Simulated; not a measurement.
# AlAs, r2SCAN: a self-consistent calculation at fixed positions

Program: an electronic-structure code (development build), plane waves with its own PAW datasets. The cell is a known structure type with other elements put in, then strained and with its atoms displaced. It was generated, and needn't be a real material.

## Input

Lengths are in Å, energies in eV and positions fractional. Keys for the starting density, mixing and convergence are left out.

```yaml
crystal:
  lattice:
    - [0.085371, 2.746867, 2.745896]
    - [2.788774, 0.024727, 2.80654]
    - [2.724338, 2.743076, 0.089163]
  atoms:
    - { symbol: Al, position: [0.903829, 0.074263, 0.015172] }
    - { symbol: As, position: [0.228999, 0.250479, 0.281723] }
kpoints:
  mp_grid: { grid: [6, 6, 6], shift: [0.5, 0.0, 0.5] }
magnetization:
  spin_polarized: false
scf:
  occupations: { method: fermi_dirac }
  lower_state_search: "off"
hamiltonian:
  pseudopotentials: { kind: paw }
  xc: r2scan
basis:
  ecutwfc: 500
```

## Result

- Free energy: -5405.3007 eV per cell, -2702.6504 eV per atom (its zero depends on the PAW datasets)
- Energy extrapolated to zero smearing: -5405.3007 eV per cell
- Valence electrons: 18
- k-points at the start of the run: 108
- Spin: not polarised

Electrons near each atom are the smooth valence density's integral over a sphere (radii in Å: Al 1.40, As 1.40). The spheres may overlap, only waves up to 11 Å⁻¹ are summed, and the values aren't ionic charges.

| Atom | Electrons |
|---|---|
| Al 1 | 2.58 |
| As 2 | 14.63 |

Long-wave Fourier components of the smooth valence density, as the integral over the cell of the density times exp(-iG·r), in electrons:

| h k l | d, Å | Re | Im |
|---|---|---|---|
| 1 1 1 | 3.224 | 1.40 | 10.7 |
| 0 1 0 | 3.186 | 0.52 | -10.9 |
| 1 0 0 | 3.092 | 1.79 | -10.0 |
| 0 0 1 | 3.086 | -1.53 | -10.2 |
| 1 0 1 | 2.732 | -9.22 | 0.82 |
| 1 1 0 | 2.728 | -9.12 | -1.17 |
| 0 1 1 | 2.711 | -9.00 | 1.74 |
| 1 2 1 | 1.978 | 6.99 | -0.50 |
| 2 1 1 | 1.941 | 6.71 | 0.33 |
| 1 1 2 | 1.931 | 6.48 | -1.81 |
| 0 1 -1 | 1.921 | 6.60 | 1.36 |
| 1 -1 0 | 1.917 | 6.65 | 0.81 |
| 1 0 -1 | 1.872 | 6.05 | 2.00 |
| 2 2 1 | 1.676 | 0.14 | -5.79 |

This state isn't known to be the ground state.
